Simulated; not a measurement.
# Se4Br4Hg6, r2SCAN: a self-consistent calculation at fixed positions

Program: an electronic-structure code (development build), plane waves with its own PAW datasets. The cell is a known structure type with other elements put in, at an estimated volume. It was generated, and needn't be a real material.

## Input

Lengths are in Å, energies in eV and positions fractional. Keys for the starting density, mixing and convergence are left out.

```yaml
crystal:
  lattice:
    - [-4.654877, 4.654877, 4.654877]
    - [4.654877, -4.654877, 4.654877]
    - [4.654877, 4.654877, -4.654877]
  atoms:
    - { symbol: Se, position: [0.548, 0.548, 0.548] }
    - { symbol: Se, position: [0.5, 0.0, 0.952] }
    - { symbol: Se, position: [0.952, 0.5, 0.0] }
    - { symbol: Se, position: [0.0, 0.952, 0.5] }
    - { symbol: Br, position: [0.04, 0.04, 0.04] }
    - { symbol: Br, position: [0.5, 0.0, 0.46] }
    - { symbol: Br, position: [0.46, 0.5, 0.0] }
    - { symbol: Br, position: [0.0, 0.46, 0.5] }
    - { symbol: Hg, position: [0.25, 0.554, 0.304] }
    - { symbol: Hg, position: [0.75, 0.946, 0.196] }
    - { symbol: Hg, position: [0.304, 0.25, 0.554] }
    - { symbol: Hg, position: [0.196, 0.75, 0.946] }
    - { symbol: Hg, position: [0.554, 0.304, 0.25] }
    - { symbol: Hg, position: [0.946, 0.196, 0.75] }
kpoints:
  mp_grid: { grid: [3, 3, 3], shift: [0.5, 0.5, 0.5] }
magnetization:
  spin_polarized: false
scf:
  occupations: { method: fermi_dirac }
  lower_state_search: "off"
hamiltonian:
  pseudopotentials: { kind: paw }
  xc: r2scan
basis:
  ecutwfc: 500
```

## Result

- Free energy: -116057.1550 eV per cell, -8289.7968 eV per atom (its zero depends on the PAW datasets)
- Energy extrapolated to zero smearing: -116057.1550 eV per cell
- Valence electrons: 212
- k-points at the start of the run: 4
- Spin: not polarised

Electrons near each atom are the smooth valence density's integral over a sphere (radii in Å: Se 1.40, Br 1.40, Hg 1.40). The spheres may overlap, only waves up to 11 Å⁻¹ are summed, and the values aren't ionic charges.

| Atom | Electrons |
|---|---|
| Se 1 | 14.98 |
| Se 2 | 14.98 |
| Se 3 | 14.98 |
| Se 4 | 14.98 |
| Br 5 | 6.08 |
| Br 6 | 6.08 |
| Br 7 | 6.08 |
| Br 8 | 6.08 |
| Hg 9 | 18.53 |
| Hg 10 | 18.53 |
| Hg 11 | 18.53 |
| Hg 12 | 18.53 |
| Hg 13 | 18.53 |
| Hg 14 | 18.53 |

Long-wave Fourier components of the smooth valence density, as its integral over the cell times exp(-iG·r), in electrons:

| h k l | d, Å | Re | Im |
|---|---|---|---|
| 0 0 1 | 6.583 | 0.00 | -16.1 |
| 0 1 0 | 6.583 | 0.00 | -16.1 |
| 0 1 -1 | 6.583 | 0.00 | 16.1 |
| 1 0 0 | 6.583 | 0.00 | -16.1 |
| 1 0 -1 | 6.583 | 0.00 | -16.1 |
| 1 -1 0 | 6.583 | 0.00 | 16.1 |
| 1 1 -1 | 4.655 | -57.1 | 0.00 |
| 1 -1 1 | 4.655 | -57.1 | 0.00 |
| 1 -1 -1 | 4.655 | -57.1 | 0.00 |
| 2 -1 -1 | 3.801 | -15.6 | 28.4 |
| 2 -1 0 | 3.801 | -15.6 | 28.4 |
| 0 1 1 | 3.801 | 15.6 | 28.4 |
| 0 1 -2 | 3.801 | 15.6 | 28.4 |
| 0 2 -1 | 3.801 | -15.6 | 28.4 |

This state isn't known to be the ground state.
